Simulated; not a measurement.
# P2, a composed functional: a self-consistent calculation at fixed positions

Program: an electronic-structure code (development build), plane waves with its own PAW datasets. The system is an isolated atom, molecule or cluster in a periodic box.

## Input

Lengths are in Å, energies in eV and positions fractional. Keys for the starting density, mixing and convergence are left out.

```yaml
crystal:
  lattice:
    - [12.444682, 0.0, 0.0]
    - [0.0, 11.358889, 0.0]
    - [0.0, 0.0, 10.605026]
  atoms:
    - { symbol: P, position: [0.158802, 0.518054, 0.58661] }
    - { symbol: P, position: [0.210582, 0.612524, 0.713094] }
kpoints:
  mp_grid: { grid: [1, 1, 1], shift: [0.0, 0.0, 0.0] }
magnetization:
  spin_polarized: false
scf:
  occupations: { method: fermi_dirac }
  lower_state_search: "off"
hamiltonian:
  pseudopotentials: { kind: paw }
  xc: { exchange: rpw86, correlation: none }
basis:
  ecutwfc: 420
```

## Result

- Free energy: -1505.4414 eV per cell, -752.7207 eV per atom (its zero depends on the PAW datasets)
- Energy extrapolated to zero smearing: -1505.4414 eV per cell
- Valence electrons: 10
- k-points at the start of the run: 1
- Spin: not polarised

Electrons near each atom are the smooth valence density's integral over a sphere (radii in Å: P 1.39). The spheres may overlap, only waves up to 11 Å⁻¹ are summed, and the values aren't ionic charges.

| Atom | Electrons |
|---|---|
| P 1 | 4.59 |
| P 2 | 4.59 |

Long-wave Fourier components of the smooth valence density, as its integral over the cell times exp(-iG·r), in electrons:

| h k l | d, Å | Re | Im |
|---|---|---|---|
| 1 0 0 | 12.445 | 3.69 | -8.48 |
| 0 1 0 | 11.359 | -8.12 | 3.53 |
| 0 0 1 | 10.605 | -4.97 | 6.83 |
| 1 1 0 | 8.390 | 0.00 | 7.79 |
| 1 -1 0 | 8.390 | -6.30 | 5.87 |
| 1 0 1 | 8.072 | 3.69 | 6.28 |
| 1 0 -1 | 8.072 | -8.15 | 1.81 |
| 0 1 1 | 7.752 | 1.42 | -6.38 |
| 0 1 -1 | 7.752 | 7.28 | 4.27 |
| 1 1 1 | 6.580 | -4.25 | -3.10 |
| 1 1 -1 | 6.580 | 6.43 | -4.68 |
| 1 -1 1 | 6.580 | -0.93 | -7.63 |
| 1 -1 -1 | 6.580 | 6.75 | 1.31 |
| 2 0 0 | 6.222 | -5.01 | -5.38 |

This state isn't known to be the ground state.
